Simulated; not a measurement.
# Fe2In4S8, r2SCAN: a self-consistent calculation at fixed positions

Program: an electronic-structure code (development build), plane waves with its own PAW datasets. The cell matches entry 9012326 of the Crystallography Open Database, at 1.020 times its volume per atom.

## Input

Lengths are in Å, energies in eV and positions fractional. Keys for the starting density, mixing and convergence are left out.

```yaml
crystal:
  lattice:
    - [0.0, 5.334843, 5.334843]
    - [5.334843, 0.0, 5.334843]
    - [5.334843, 5.334843, 0.0]
  atoms:
    - { symbol: Fe, position: [0.0, 0.0, 0.0] }
    - { symbol: Fe, position: [0.25, 0.25, 0.25] }
    - { symbol: In, position: [0.625, 0.625, 0.625] }
    - { symbol: In, position: [0.125, 0.625, 0.625] }
    - { symbol: In, position: [0.625, 0.625, 0.125] }
    - { symbol: In, position: [0.625, 0.125, 0.625] }
    - { symbol: S, position: [0.384, 0.384, 0.384] }
    - { symbol: S, position: [0.402, 0.866, 0.866] }
    - { symbol: S, position: [0.384, 0.384, 0.848] }
    - { symbol: S, position: [0.866, 0.402, 0.866] }
    - { symbol: S, position: [0.848, 0.384, 0.384] }
    - { symbol: S, position: [0.866, 0.866, 0.866] }
    - { symbol: S, position: [0.384, 0.848, 0.384] }
    - { symbol: S, position: [0.866, 0.866, 0.402] }
kpoints:
  mp_grid: { grid: [3, 3, 3], shift: [0.0, 0.0, 0.0] }
magnetization:
  spin_polarized: false
scf:
  occupations: { method: fermi_dirac }
  lower_state_search: "off"
hamiltonian:
  pseudopotentials: { kind: paw }
  xc: r2scan
basis:
  ecutwfc: 500
```

## Result

- Free energy: -38669.1558 eV per cell, -2762.0826 eV per atom (its zero depends on the PAW datasets)
- Energy extrapolated to zero smearing: -38668.9028 eV per cell
- Valence electrons: 132
- k-points at the start of the run: 4
- Spin: not polarised

Electrons near each atom are the smooth valence density's integral over a sphere (radii in Å: Fe 1.40, In 1.40, S 1.32). The spheres may overlap, only waves up to 11 Å⁻¹ are summed, and the values aren't ionic charges.

| Atom | Electrons |
|---|---|
| Fe 1 | 15.15 |
| Fe 2 | 15.15 |
| In 3 | 11.49 |
| In 4 | 11.49 |
| In 5 | 11.49 |
| In 6 | 11.49 |
| S 7 | 5.39 |
| S 8 | 5.39 |
| S 9 | 5.39 |
| S 10 | 5.39 |
| S 11 | 5.39 |
| S 12 | 5.39 |
| S 13 | 5.39 |
| S 14 | 5.39 |

Long-wave Fourier components of the smooth valence density, as its integral over the cell times exp(-iG·r), in electrons:

| h k l | d, Å | Re | Im |
|---|---|---|---|
| 0 0 1 | 6.160 | -3.48 | 3.48 |
| 0 1 0 | 6.160 | -3.48 | 3.48 |
| 1 0 0 | 6.160 | -3.48 | 3.48 |
| 1 1 1 | 6.160 | -3.48 | -3.48 |
| 1 2 1 | 3.772 | 25.6 | 0.00 |
| 2 1 1 | 3.772 | 25.6 | 0.00 |
| 0 1 -1 | 3.772 | 25.6 | 0.00 |
| 1 0 -1 | 3.772 | 25.6 | 0.00 |
| 1 1 2 | 3.772 | 25.6 | 0.00 |
| 1 -1 0 | 3.772 | 25.6 | 0.00 |
| 0 1 2 | 3.217 | 22.6 | 22.6 |
| 0 2 1 | 3.217 | 22.6 | 22.6 |
| 1 0 2 | 3.217 | 22.6 | 22.6 |
| 1 1 -1 | 3.217 | 22.6 | -22.6 |

This state isn't known to be the ground state.
